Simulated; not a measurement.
# BO4GeLi, r2SCAN: a self-consistent calculation at fixed positions

Program: an electronic-structure code (development build), plane waves with its own PAW datasets. The cell matches entry 4001743 of the Crystallography Open Database, at 1.012 times its volume per atom.

## Input

Lengths are in Å, energies in eV and positions fractional. Keys for the starting density, mixing and convergence are left out.

```yaml
crystal:
  lattice:
    - [0.0, 4.520085, 0.0]
    - [4.520085, 0.0, 0.0]
    - [2.260042, 2.260042, -3.464669]
  atoms:
    - { symbol: B, position: [0.75, 0.25, 0.5] }
    - { symbol: O, position: [0.4177, 0.3012, 0.7358] }
    - { symbol: O, position: [0.6988, 0.1535, 0.2642] }
    - { symbol: O, position: [0.8465, 0.963, 0.7358] }
    - { symbol: O, position: [0.037, 0.5823, 0.2642] }
    - { symbol: Ge, position: [0.0, 0.0, 0.0] }
    - { symbol: Li, position: [0.5, 0.5, 0.0] }
kpoints:
  mp_grid: { grid: [5, 5, 5], shift: [0.0, 0.0, 0.0] }
magnetization:
  spin_polarized: false
scf:
  occupations: { method: fermi_dirac, width: 0.0407 }
  lower_state_search: "off"
hamiltonian:
  pseudopotentials: { kind: paw }
  xc: r2scan
basis:
  ecutwfc: 500
```

## Result

- Free energy: -6944.3322 eV per cell, -992.0475 eV per atom (its zero depends on the PAW datasets)
- Energy extrapolated to zero smearing: -6944.3322 eV per cell
- Valence electrons: 44
- k-points at the start of the run: 21
- Spin: not polarised

Electrons near each atom are the smooth valence density's integral over a sphere (radii in Å: B 1.15, O 0.95, Ge 1.40, Li 1.40). The spheres may overlap, only waves up to 11 Å⁻¹ are summed, and the values aren't ionic charges.

| Atom | Electrons |
|---|---|
| B 1 | 4.95 |
| O 2 | 5.92 |
| O 3 | 5.92 |
| O 4 | 5.92 |
| O 5 | 5.92 |
| Ge 6 | 14.90 |
| Li 7 | 3.39 |

Long-wave Fourier components of the smooth valence density, as its integral over the cell times exp(-iG·r), in electrons:

| h k l | d, Å | Re | Im |
|---|---|---|---|
| 0 1 0 | 3.786 | 10.2 | -6.80 |
| 1 0 0 | 3.786 | 10.2 | 6.80 |
| 0 1 1 | 3.786 | 10.2 | 6.80 |
| 1 0 1 | 3.786 | 10.2 | -6.80 |
| 0 0 1 | 3.465 | 9.03 | 0.00 |
| 1 1 1 | 3.196 | 8.37 | 0.00 |
| 1 -1 0 | 3.196 | 8.37 | 0.00 |
| 1 1 0 | 2.349 | 10.7 | 12.7 |
| 1 1 2 | 2.349 | 10.7 | -12.7 |
| 1 -1 1 | 2.349 | 10.7 | 12.7 |
| 1 -1 -1 | 2.349 | 10.7 | -12.7 |
| 0 2 1 | 2.260 | 0.08 | 0.00 |
| 2 0 1 | 2.260 | 0.08 | 0.00 |
| 0 1 2 | 2.057 | 4.60 | 2.34 |

This state isn't known to be the ground state.
